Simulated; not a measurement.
# Nb2Cl8, a composed functional: a self-consistent calculation at fixed positions

Program: an electronic-structure code (development build), plane waves with its own PAW datasets. The cell is a known structure type with other elements put in, then strained and with its atoms displaced. It was generated, and needn't be a real material.

## Input

Lengths are in Å, energies in eV and positions fractional. Keys for the starting density, mixing and convergence are left out.

```yaml
crystal:
  lattice:
    - [-0.012522, 6.615, 0.067832]
    - [3.770554, -3.270512, 4.215854]
    - [4.284638, 3.255498, -4.389466]
  atoms:
    - { symbol: Nb, position: [0.203631, 0.969452, 0.006399] }
    - { symbol: Nb, position: [0.779989, 0.985145, 0.989902] }
    - { symbol: Cl, position: [0.209018, 0.321993, 0.838685] }
    - { symbol: Cl, position: [0.753801, 0.731578, 0.198638] }
    - { symbol: Cl, position: [0.269276, 0.725339, 0.708771] }
    - { symbol: Cl, position: [0.26137, 0.26638, 0.269989] }
    - { symbol: Cl, position: [0.718536, 0.224119, 0.323984] }
    - { symbol: Cl, position: [0.78724, 0.764672, 0.690315] }
    - { symbol: Cl, position: [0.697469, 0.209929, 0.827009] }
    - { symbol: Cl, position: [0.332097, 0.775228, 0.183788] }
kpoints:
  mp_grid: { grid: [4, 3, 3], shift: [0.5, 0.5, 0.5] }
magnetization:
  spin_polarized: false
scf:
  occupations: { method: cold, width: 0.0444 }
  lower_state_search: "off"
hamiltonian:
  pseudopotentials: { kind: paw }
  xc:
    exchange: { pbe: { weight: 1.0, kappa: 0.577, mu: 0.2776 } }
    correlation: pbe
basis:
  ecutwfc: 420
```

## Result

- Free energy: -17874.8151 eV per cell, -1787.4815 eV per atom (its zero depends on the PAW datasets)
- Energy extrapolated to zero smearing: -17874.8151 eV per cell
- Valence electrons: 82
- k-points at the start of the run: 18
- Spin: not polarised

Electrons near each atom are the smooth valence density's integral over a sphere (radii in Å: Nb 1.40, Cl 1.28). The spheres may overlap, only waves up to 11 Å⁻¹ are summed, and the values aren't ionic charges.

| Atom | Electrons |
|---|---|
| Nb 1 | 11.36 |
| Nb 2 | 11.56 |
| Cl 3 | 6.18 |
| Cl 4 | 6.28 |
| Cl 5 | 6.27 |
| Cl 6 | 6.25 |
| Cl 7 | 6.23 |
| Cl 8 | 6.32 |
| Cl 9 | 6.26 |
| Cl 10 | 6.26 |

Long-wave Fourier components of the smooth valence density, as the integral over the cell of the density times exp(-iG·r), in electrons:

| h k l | d, Å | Re | Im |
|---|---|---|---|
| 0 0 1 | 6.144 | 24.4 | -0.49 |
| 0 1 0 | 5.661 | 19.7 | 3.36 |
| 1 0 0 | 5.308 | 0.93 | 0.71 |
| 1 -1 1 | 5.205 | 0.90 | -0.28 |
| 1 -1 0 | 5.111 | 2.79 | 4.66 |
| 1 0 1 | 5.099 | 3.24 | 1.22 |
| 0 1 -1 | 4.329 | 18.6 | 2.55 |
| 0 1 1 | 4.015 | 14.8 | 0.11 |
| 1 0 -1 | 3.420 | 3.44 | -4.80 |
| 1 -1 2 | 3.361 | -0.50 | -5.37 |
| 2 -1 1 | 3.307 | -14.0 | 2.62 |
| 1 -1 -1 | 3.286 | 5.55 | 2.83 |
| 1 0 2 | 3.255 | 2.60 | 1.06 |
| 1 1 0 | 3.243 | 2.66 | 4.32 |

This state isn't known to be the ground state.
